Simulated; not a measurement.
# F2La2S, a composed functional: a self-consistent calculation at fixed positions

Program: an electronic-structure code (development build), plane waves with its own PAW datasets. The cell is a known structure type with other elements put in, at an estimated volume. It was generated, and needn't be a real material.

## Input

Lengths are in Å, energies in eV and positions fractional. Keys for the starting density, mixing and convergence are left out.

```yaml
crystal:
  lattice:
    - [4.09399, 0.0, 0.0]
    - [-2.046995, 3.545502, 0.0]
    - [0.0, 0.0, 7.016102]
  atoms:
    - { symbol: F, position: [0.6667, 0.3333, 0.6287] }
    - { symbol: F, position: [0.3333, 0.6667, 0.3713] }
    - { symbol: La, position: [0.66667, 0.33333, 0.27929] }
    - { symbol: La, position: [0.33333, 0.66667, 0.72071] }
    - { symbol: S, position: [0.0, 0.0, 0.0] }
kpoints:
  mp_grid: { grid: [5, 5, 3], shift: [0.0, 0.0, 0.0] }
magnetization:
  spin_polarized: false
scf:
  occupations: { method: gaussian, width: 0.0391 }
  lower_state_search: "off"
hamiltonian:
  pseudopotentials: { kind: paw }
  xc: { exchange: { rpw86: 0.1, pbe: 0.9 }, correlation: lyp }
basis:
  ecutwfc: 420
```

## Result

- Free energy: -15034.4508 eV per cell, -3006.8902 eV per atom (its zero depends on the PAW datasets)
- Energy extrapolated to zero smearing: -15034.4508 eV per cell
- Valence electrons: 42
- k-points at the start of the run: 24
- Spin: not polarised

Electrons near each atom are the smooth valence density's integral over a sphere (radii in Å: F 0.96, La 1.40, S 1.32). The spheres may overlap, only waves up to 11 Å⁻¹ are summed, and the values aren't ionic charges.

| Atom | Electrons |
|---|---|
| F 1 | 6.77 |
| F 2 | 6.77 |
| La 3 | 8.23 |
| La 4 | 8.23 |
| S 5 | 5.39 |

Long-wave Fourier components of the smooth valence density, as its integral over the cell times exp(-iG·r), in electrons:

| h k l | d, Å | Re | Im |
|---|---|---|---|
| 0 0 1 | 7.016 | -7.24 | 0.00 |
| 0 1 0 | 3.546 | -7.38 | 0.00 |
| 1 0 0 | 3.546 | -7.38 | 0.00 |
| 1 -1 0 | 3.546 | -7.39 | 0.00 |
| 0 0 2 | 3.508 | -6.62 | 0.00 |
| 0 1 1 | 3.164 | 7.02 | 0.00 |
| 0 1 -1 | 3.164 | 8.01 | 0.00 |
| 1 0 1 | 3.164 | 8.01 | 0.00 |
| 1 0 -1 | 3.164 | 7.02 | 0.00 |
| 1 -1 1 | 3.164 | 7.03 | 0.00 |
| 1 -1 -1 | 3.164 | 8.02 | 0.00 |
| 0 1 2 | 2.494 | -2.02 | 0.00 |
| 0 1 -2 | 2.494 | 11.4 | 0.00 |
| 1 0 2 | 2.494 | 11.4 | 0.00 |

This state isn't known to be the ground state.
